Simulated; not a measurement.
# Fe2Cl2O2, PBE: a self-consistent calculation at fixed positions

Program: an electronic-structure code (development build), plane waves with its own PAW datasets. The cell matches entry 1010645 of the Crystallography Open Database, at 1.045 times its volume per atom.

## Input

Lengths are in Å, energies in eV and positions fractional. Keys for the starting density, mixing and convergence are left out.

```yaml
crystal:
  lattice:
    - [3.805838, 0.0, 0.0]
    - [0.0, 7.763909, 0.0]
    - [0.0, 0.0, 3.349137]
  atoms:
    - { symbol: Fe, position: [0.0, 0.097, 0.5] }
    - { symbol: Fe, position: [0.5, 0.903, 0.0] }
    - { symbol: Cl, position: [0.0, 0.305, 0.0] }
    - { symbol: Cl, position: [0.5, 0.695, 0.5] }
    - { symbol: O, position: [0.0, 0.917, 0.0] }
    - { symbol: O, position: [0.5, 0.083, 0.5] }
kpoints:
  mp_grid: { grid: [5, 3, 5], shift: [0.5, 0.5, 0.0] }
magnetization:
  spin_polarized: false
scf:
  occupations: { method: fermi_dirac }
  lower_state_search: "off"
hamiltonian:
  pseudopotentials: { kind: paw }
  xc: pbe
basis:
  ecutwfc: 420
```

## Result

- Free energy: -12254.2045 eV per cell, -2042.3674 eV per atom (its zero depends on the PAW datasets)
- Energy extrapolated to zero smearing: -12254.0643 eV per cell
- Valence electrons: 58
- k-points at the start of the run: 18
- Spin: not polarised

Electrons near each atom are the smooth valence density's integral over a sphere (radii in Å: Fe 1.40, Cl 1.28, O 0.95). The spheres may overlap, only waves up to 11 Å⁻¹ are summed, and the values aren't ionic charges.

| Atom | Electrons |
|---|---|
| Fe 1 | 16.02 |
| Fe 2 | 16.02 |
| Cl 3 | 6.18 |
| Cl 4 | 6.18 |
| O 5 | 5.61 |
| O 6 | 5.61 |

Long-wave Fourier components of the smooth valence density, as its integral over the cell times exp(-iG·r), in electrons:

| h k l | d, Å | Re | Im |
|---|---|---|---|
| 0 1 0 | 7.764 | 30.2 | 0.00 |
| 0 2 0 | 3.882 | 6.58 | 0.00 |
| 1 1 0 | 3.417 | 0.00 | -16.7 |
| 1 -1 0 | 3.417 | 0.00 | 16.7 |
| 0 1 1 | 3.075 | 0.00 | 10.8 |
| 0 1 -1 | 3.075 | 0.00 | 10.8 |
| 1 2 0 | 2.718 | 0.00 | -9.35 |
| 1 -2 0 | 2.718 | 0.00 | 9.35 |
| 0 3 0 | 2.588 | -0.61 | 0.00 |
| 0 2 1 | 2.536 | 0.00 | 29.1 |
| 0 2 -1 | 2.536 | 0.00 | 29.1 |
| 1 0 1 | 2.514 | -7.47 | 0.00 |
| 1 0 -1 | 2.514 | -7.47 | 0.00 |
| 1 1 1 | 2.392 | -11.2 | 0.00 |

This state isn't known to be the ground state.
